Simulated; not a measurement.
# B4Ag2, PBE with spin-orbit coupling: a self-consistent calculation at fixed positions

Program: an electronic-structure code (development build), plane waves with its own PAW datasets. The cell is strained, with displaced atoms. It was generated, and needn't be a real material.

## Input

Lengths are in Å, energies in eV and positions fractional. Keys for the starting density, mixing and convergence are left out.

```yaml
crystal:
  lattice:
    - [4.556977, 2.656425, 0.019491]
    - [-1.505158, 2.632464, 0.001553]
    - [0.009686, 0.007529, 3.287399]
  atoms:
    - { symbol: B, position: [0.195992, 0.478313, 0.565782] }
    - { symbol: B, position: [0.665106, 0.954289, 0.503733] }
    - { symbol: B, position: [0.314534, 0.041604, 0.469133] }
    - { symbol: B, position: [0.840015, 0.507959, 0.562936] }
    - { symbol: Ag, position: [0.982879, 0.024495, 0.98865] }
    - { symbol: Ag, position: [0.495665, 0.481887, 0.023242] }
kpoints:
  mp_grid: { grid: [4, 6, 6], shift: [0.0, 0.0, 0.0] }
magnetization:
  noncollinear: true
  spin_orbit: true
scf:
  occupations: { method: fermi_dirac }
hamiltonian:
  pseudopotentials: { kind: paw_fr }
  xc: pbe
basis:
  ecutwfc: 420
```

## Result

- Free energy: -15803.0652 eV per cell, -2633.8442 eV per atom (its zero depends on the PAW datasets)
- Energy extrapolated to zero smearing: -15803.0371 eV per cell
- Valence electrons: 50
- k-points at the start of the run: 76
- Spin: spinor wavefunctions, with every site's spin moment under 0.01 μB

Electrons near each atom are the smooth valence density's integral over a sphere (radii in Å: B 1.15, Ag 1.40). The spheres may overlap, only waves up to 11 Å⁻¹ are summed, and the values aren't ionic charges.

| Atom | Electrons |
|---|---|
| B 1 | 3.53 |
| B 2 | 3.28 |
| B 3 | 3.51 |
| B 4 | 3.33 |
| Ag 5 | 18.62 |
| Ag 6 | 18.62 |

Long-wave Fourier components of the smooth valence density, as its integral over the cell times exp(-iG·r), in electrons:

| h k l | d, Å | Re | Im |
|---|---|---|---|
| 1 0 0 | 5.274 | -0.17 | 0.93 |
| 0 0 1 | 3.287 | 20.3 | 0.02 |
| 0 1 0 | 3.032 | -0.17 | -3.51 |
| 1 0 1 | 2.799 | -0.16 | 4.27 |
| 1 0 -1 | 2.781 | 0.46 | -1.91 |
| 1 1 0 | 2.638 | 19.8 | 1.05 |
| 2 0 0 | 2.637 | 19.7 | 3.21 |
| 1 -1 0 | 2.619 | 21.1 | 2.04 |
| 0 1 1 | 2.230 | -0.08 | -1.11 |
| 0 1 -1 | 2.228 | 0.05 | -3.86 |
| 2 0 1 | 2.064 | 18.5 | 1.40 |
| 1 1 1 | 2.062 | 18.8 | 0.00 |
| 1 1 -1 | 2.053 | 18.5 | 1.63 |
| 1 -1 1 | 2.051 | 16.9 | 0.70 |

This state isn't known to be the ground state.
